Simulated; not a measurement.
# Na4Cd2Sn2AuF5Cu, PBE: a self-consistent calculation at fixed positions

Program: an electronic-structure code (development build), plane waves with its own PAW datasets. The cell is a stack of two films. It was generated, and needn't be a real material.

## Input

Lengths are in Å, energies in eV and positions fractional. Keys for the starting density, mixing and convergence are left out.

```yaml
crystal:
  lattice:
    - [4.917317, -0.210151, -0.100156]
    - [-1.94916, 4.11441, -0.106988]
    - [-0.323549, -0.58758, 15.79752]
  atoms:
    - { symbol: Na, position: [0.555216, 0.801549, 0.405977] }
    - { symbol: Na, position: [0.884302, 0.483402, 0.05981] }
    - { symbol: Na, position: [0.530617, 0.809787, 0.172489] }
    - { symbol: Na, position: [0.877506, 0.458436, 0.516615] }
    - { symbol: Cd, position: [0.207802, 0.135309, 0.292301] }
    - { symbol: Cd, position: [0.205308, 0.130694, 0.627597] }
    - { symbol: Sn, position: [0.520883, 0.789979, 0.637045] }
    - { symbol: Sn, position: [0.897566, 0.485756, 0.287967] }
    - { symbol: Au, position: [0.878114, 0.612468, 0.71899] }
    - { symbol: F, position: [0.145901, 0.390321, 0.762664] }
    - { symbol: F, position: [0.561233, 0.589926, 0.97668] }
    - { symbol: F, position: [0.341273, 0.992033, 0.869824] }
    - { symbol: F, position: [0.97623, 0.319648, 0.927396] }
    - { symbol: F, position: [0.673731, 0.658732, 0.803013] }
    - { symbol: Cu, position: [0.327396, 0.473921, 0.859059] }
kpoints:
  mp_grid: { grid: [4, 5, 2], shift: [0.5, 0.5, 0.5] }
magnetization:
  spin_polarized: false
scf:
  occupations: { method: fermi_dirac }
  lower_state_search: "off"
hamiltonian:
  pseudopotentials: { kind: paw }
  xc: pbe
basis:
  ecutwfc: 420
```

## Result

- Free energy: -58313.5185 eV per cell, -3887.5679 eV per atom (its zero depends on the PAW datasets)
- Energy extrapolated to zero smearing: -58313.4029 eV per cell
- Valence electrons: 177
- k-points at the start of the run: 20
- Spin: not polarised

Electrons near each atom are the smooth valence density's integral over a sphere (radii in Å: Na 1.40, Cd 1.40, Sn 1.40, Au 1.40, F 0.96, Cu 1.40). The spheres may overlap, only waves up to 11 Å⁻¹ are summed, and the values aren't ionic charges.

| Atom | Electrons |
|---|---|
| Na 1 | 8.27 |
| Na 2 | 8.22 |
| Na 3 | 8.23 |
| Na 4 | 8.27 |
| Cd 5 | 18.87 |
| Cd 6 | 18.89 |
| Sn 7 | 12.35 |
| Sn 8 | 12.38 |
| Au 9 | 18.39 |
| F 10 | 6.83 |
| F 11 | 6.63 |
| F 12 | 6.58 |
| F 13 | 6.63 |
| F 14 | 6.91 |
| Cu 15 | 19.62 |

Long-wave Fourier components of the smooth valence density, as its integral over the cell times exp(-iG·r), in electrons:

| h k l | d, Å | Re | Im |
|---|---|---|---|
| 0 0 1 | 15.755 | -5.66 | 32.7 |
| 0 0 2 | 7.877 | -38.6 | 8.24 |
| 0 0 3 | 5.252 | 21.2 | 25.8 |
| 1 0 0 | 4.346 | 4.42 | -14.9 |
| 1 0 -1 | 4.266 | -16.3 | 3.42 |
| 1 0 1 | 4.117 | 1.81 | -2.34 |
| 1 -1 0 | 4.042 | 18.5 | 2.42 |
| 0 1 0 | 4.019 | -32.0 | 2.44 |
| 0 1 -1 | 3.966 | -14.6 | 20.1 |
| 0 0 4 | 3.939 | -12.2 | -11.5 |
| 1 -1 1 | 3.925 | -6.84 | 26.7 |
| 1 0 -2 | 3.923 | -22.7 | 20.6 |
| 1 -1 -1 | 3.905 | 3.37 | -3.43 |
| 0 1 1 | 3.826 | -29.5 | -20.0 |

This state isn't known to be the ground state.
